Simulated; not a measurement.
# Ba2F4, r2SCAN: a self-consistent calculation at fixed positions

Program: an electronic-structure code (development build), plane waves with its own PAW datasets. The cell is a slab in vacuum. It was generated, and needn't be a real material.

## Input

Lengths are in Å, energies in eV and positions fractional. Keys for the starting density, mixing and convergence are left out.

```yaml
crystal:
  lattice:
    - [4.261589, 0.0, 0.0]
    - [-2.16634, 3.717468, 0.0]
    - [0.0, 0.0, 22.13466821]
  atoms:
    - { symbol: Ba, position: [0.132938, 0.837344, 0.42542384] }
    - { symbol: Ba, position: [0.502541, 0.486885, 0.58278055] }
    - { symbol: F, position: [0.500555, 0.535235, 0.46262331] }
    - { symbol: F, position: [0.863584, 0.189829, 0.61598702] }
    - { symbol: F, position: [0.845487, 0.145465, 0.38401299] }
    - { symbol: F, position: [0.138384, 0.848748, 0.54132602] }
kpoints:
  mp_grid: { grid: [5, 5, 1], shift: [0.5, 0.5, 0.0] }
magnetization:
  spin_polarized: false
scf:
  occupations: { method: methfessel_paxton, width: 0.1575 }
  lower_state_search: "off"
hamiltonian:
  pseudopotentials: { kind: paw }
  xc: r2scan
efield:
  axis: 3
  dipole_correction: true
  amplitude: 0.278
basis:
  ecutwfc: 500
```

## Result

- Free energy: -15180.4508 eV per cell, -2530.0751 eV per atom (its zero depends on the PAW datasets)
- Energy extrapolated to zero smearing: -15180.4508 eV per cell
- Valence electrons: 48
- k-points at the start of the run: 13
- Spin: not polarised

Electrons near each atom are the smooth valence density's integral over a sphere (radii in Å: Ba 1.40, F 0.96). The spheres may overlap, only waves up to 11 Å⁻¹ are summed, and the values aren't ionic charges.

| Atom | Electrons |
|---|---|
| Ba 1 | 7.41 |
| Ba 2 | 7.39 |
| F 3 | 6.75 |
| F 4 | 6.74 |
| F 5 | 6.73 |
| F 6 | 6.76 |

Long-wave Fourier components of the smooth valence density, as its integral over the cell times exp(-iG·r), in electrons:

| h k l | d, Å | Re | Im |
|---|---|---|---|
| 0 0 1 | 22.135 | -41.1 | 0.56 |
| 0 0 2 | 11.067 | 23.7 | -0.77 |
| 0 0 3 | 7.378 | -3.58 | 0.49 |
| 0 0 4 | 5.534 | -11.2 | 0.17 |
| 0 0 5 | 4.427 | 16.2 | -0.90 |
| 0 1 0 | 3.717 | 1.36 | -0.58 |
| 1 -1 0 | 3.712 | 3.13 | 1.70 |
| 0 0 6 | 3.689 | -12.4 | 1.39 |
| 1 0 0 | 3.682 | 3.78 | 1.63 |
| 0 1 1 | 3.666 | 1.37 | -3.64 |
| 0 1 -1 | 3.666 | -1.84 | 0.63 |
| 1 -1 1 | 3.661 | -3.41 | 0.98 |
| 1 -1 -1 | 3.661 | -3.98 | -0.10 |
| 1 0 1 | 3.632 | -2.30 | -0.62 |

This state isn't known to be the ground state.
